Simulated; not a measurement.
# CsF, r2SCAN: a self-consistent calculation at fixed positions

Program: an electronic-structure code (development build), plane waves with its own PAW datasets. The cell is a known structure type with other elements put in, then strained and with its atoms displaced. It was generated, and needn't be a real material.

## Input

Lengths are in Å, energies in eV and positions fractional. Keys for the starting density, mixing and convergence are left out.

```yaml
crystal:
  lattice:
    - [0.015488, 2.859513, 2.818838]
    - [2.845941, 0.011175, 2.823151]
    - [2.852595, 2.87048, 0.004521]
  atoms:
    - { symbol: Cs, position: [0.008734, 0.001667, 0.007187] }
    - { symbol: F, position: [0.504857, 0.508233, 0.485255] }
kpoints:
  mp_grid: { grid: [6, 6, 6], shift: [0.5, 0.0, 0.0] }
magnetization:
  spin_polarized: false
scf:
  occupations: { method: fermi_dirac }
  lower_state_search: "off"
hamiltonian:
  pseudopotentials: { kind: paw }
  xc: r2scan
basis:
  ecutwfc: 500
```

## Result

- Free energy: -6498.3306 eV per cell, -3249.1653 eV per atom (its zero depends on the PAW datasets)
- Energy extrapolated to zero smearing: -6498.3306 eV per cell
- Valence electrons: 16
- k-points at the start of the run: 108
- Spin: not polarised

Electrons near each atom are the smooth valence density's integral over a sphere (radii in Å: Cs 1.40, F 0.96). The spheres may overlap, only waves up to 11 Å⁻¹ are summed, and the values aren't ionic charges.

| Atom | Electrons |
|---|---|
| Cs 1 | 6.74 |
| F 2 | 6.74 |

Long-wave Fourier components of the smooth valence density, as the integral over the cell of the density times exp(-iG·r), in electrons:

| h k l | d, Å | Re | Im |
|---|---|---|---|
| 1 1 1 | 3.291 | -2.32 | -0.45 |
| 0 0 1 | 3.284 | -2.29 | -0.70 |
| 0 1 0 | 3.274 | -2.31 | 0.26 |
| 1 0 0 | 3.267 | -2.33 | -0.01 |
| 1 0 1 | 2.859 | 8.16 | 0.07 |
| 0 1 1 | 2.841 | 8.12 | 0.07 |
| 1 1 0 | 2.819 | 8.02 | -0.62 |
| 1 1 2 | 2.023 | 4.67 | 0.32 |
| 1 -1 0 | 2.008 | 4.62 | 0.06 |
| 2 1 1 | 2.007 | 4.62 | -0.18 |
| 0 1 -1 | 2.007 | 4.58 | -0.56 |
| 1 2 1 | 2.004 | 4.60 | -0.24 |
| 1 0 -1 | 1.998 | 4.55 | -0.50 |
| 2 1 2 | 1.725 | -3.29 | -0.24 |

This state isn't known to be the ground state.
